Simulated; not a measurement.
# Tb2P2, RPBE: a self-consistent calculation at fixed positions

Program: an electronic-structure code (development build), plane waves with its own PAW datasets. The cell is strained, with displaced atoms. It was generated, and needn't be a real material.

## Input

Lengths are in Å, energies in eV and positions fractional. Keys for the starting density, mixing and convergence are left out.

```yaml
crystal:
  lattice:
    - [-2.807783, 5.605907, 2.815719]
    - [2.800548, 0.002531, 2.803422]
    - [2.78817, 2.785692, 0.01491]
  atoms:
    - { symbol: Tb, position: [0.026023, 0.990027, 0.964583] }
    - { symbol: Tb, position: [0.513162, 0.557004, 0.939805] }
    - { symbol: P, position: [0.224325, 0.72676, 0.59484] }
    - { symbol: P, position: [0.741647, 0.268522, 0.564379] }
kpoints:
  mp_grid: { grid: [3, 5, 6], shift: [0.5, 0.5, 0.0] }
magnetization:
  spin_polarized: false
scf:
  occupations: { method: fermi_dirac }
  lower_state_search: "off"
hamiltonian:
  pseudopotentials: { kind: paw }
  xc: rpbe
basis:
  ecutwfc: 420
```

## Result

- Free energy: -21421.4474 eV per cell, -5355.3619 eV per atom (its zero depends on the PAW datasets)
- Energy extrapolated to zero smearing: -21420.6828 eV per cell
- Valence electrons: 48
- k-points at the start of the run: 46
- Spin: not polarised

Electrons near each atom are the smooth valence density's integral over a sphere (radii in Å: Tb 1.40, P 1.39). The spheres may overlap, only waves up to 11 Å⁻¹ are summed, and the values aren't ionic charges.

| Atom | Electrons |
|---|---|
| Tb 1 | 17.08 |
| Tb 2 | 16.98 |
| P 3 | 4.83 |
| P 4 | 4.66 |

Long-wave Fourier components of the smooth valence density, as its integral over the cell times exp(-iG·r), in electrons:

| h k l | d, Å | Re | Im |
|---|---|---|---|
| 1 0 0 | 6.479 | 0.30 | -1.29 |
| 0 1 0 | 3.373 | 0.16 | 5.24 |
| 0 1 1 | 3.372 | -0.38 | 3.24 |
| 1 0 1 | 3.357 | 0.73 | -3.01 |
| 2 0 0 | 3.240 | 19.6 | -6.96 |
| 1 1 1 | 3.234 | 20.5 | 2.37 |
| 1 -1 0 | 3.230 | 19.5 | 0.17 |
| 0 0 1 | 3.211 | 19.6 | 9.37 |
| 1 1 0 | 2.799 | 23.9 | -5.37 |
| 1 -1 -1 | 2.796 | 23.3 | -4.03 |
| 2 0 1 | 2.794 | 24.6 | 0.25 |
| 2 1 1 | 2.574 | -0.20 | 1.16 |
| 2 -1 0 | 2.570 | -0.54 | -5.82 |
| 1 0 -1 | 2.558 | -0.02 | 0.51 |

This state isn't known to be the ground state.
